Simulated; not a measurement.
# As2Mn2O7, r2SCAN: a self-consistent calculation at fixed positions

Program: an electronic-structure code (development build), plane waves with its own PAW datasets. The cell is strained, with displaced atoms. It was generated, and needn't be a real material.

## Input

Lengths are in Å, energies in eV and positions fractional. Keys for the starting density, mixing and convergence are left out.

```yaml
crystal:
  lattice:
    - [3.362986, 4.362728, 0.000158]
    - [3.371816, -4.36953, -0.004309]
    - [1.05845, -0.003455, -4.683873]
  atoms:
    - { symbol: As, position: [0.779118, 0.76631, 0.413386] }
    - { symbol: As, position: [0.219533, 0.223675, 0.604448] }
    - { symbol: Mn, position: [0.687843, 0.305457, 0.001512] }
    - { symbol: Mn, position: [0.323995, 0.708004, 0.983781] }
    - { symbol: O, position: [0.595437, 0.60219, 0.740105] }
    - { symbol: O, position: [0.378097, 0.383456, 0.289085] }
    - { symbol: O, position: [0.989407, 0.98388, 0.53183] }
    - { symbol: O, position: [0.606105, 0.92576, 0.206608] }
    - { symbol: O, position: [0.071393, 0.39017, 0.7878] }
    - { symbol: O, position: [0.394827, 0.06402, 0.779149] }
    - { symbol: O, position: [0.920309, 0.598929, 0.224126] }
kpoints:
  mp_grid: { grid: [4, 4, 4], shift: [0.5, 0.0, 0.0] }
magnetization:
  spin_polarized: false
scf:
  occupations: { method: gaussian, width: 0.1481 }
  lower_state_search: "off"
hamiltonian:
  pseudopotentials: { kind: paw }
  xc: r2scan
basis:
  ecutwfc: 500
```

## Result

- Free energy: -21508.9134 eV per cell, -1955.3558 eV per atom (its zero depends on the PAW datasets)
- Energy extrapolated to zero smearing: -21508.8166 eV per cell
- Valence electrons: 102
- k-points at the start of the run: 32
- Spin: not polarised

Electrons near each atom are the smooth valence density's integral over a sphere (radii in Å: As 1.40, Mn 1.40, O 0.95). The spheres may overlap, only waves up to 11 Å⁻¹ are summed, and the values aren't ionic charges.

| Atom | Electrons |
|---|---|
| As 1 | 16.60 |
| As 2 | 17.02 |
| Mn 3 | 14.16 |
| Mn 4 | 14.28 |
| O 5 | 5.79 |
| O 6 | 5.84 |
| O 7 | 6.02 |
| O 8 | 5.72 |
| O 9 | 5.83 |
| O 10 | 5.81 |
| O 11 | 5.82 |

Long-wave Fourier components of the smooth valence density, as its integral over the cell times exp(-iG·r), in electrons:

| h k l | d, Å | Re | Im |
|---|---|---|---|
| 0 1 0 | 5.253 | -6.25 | 0.62 |
| 1 0 0 | 5.245 | -8.02 | 0.37 |
| 0 0 1 | 4.683 | 2.73 | 3.50 |
| 1 -1 0 | 4.366 | 11.7 | -0.28 |
| 0 1 1 | 3.852 | 2.25 | 0.96 |
| 1 0 1 | 3.845 | 0.94 | 0.35 |
| 1 1 0 | 3.284 | -10.0 | -2.20 |
| 0 1 -1 | 3.223 | -25.3 | -1.66 |
| 1 0 -1 | 3.223 | -31.7 | 0.14 |
| 1 -1 -1 | 3.195 | -38.5 | 0.18 |
| 1 -1 1 | 3.192 | -41.6 | 2.20 |
| 1 1 1 | 3.021 | 43.2 | -0.62 |
| 1 -2 0 | 2.663 | 13.7 | 0.25 |
| 2 -1 0 | 2.659 | 18.4 | -1.22 |

This state isn't known to be the ground state.
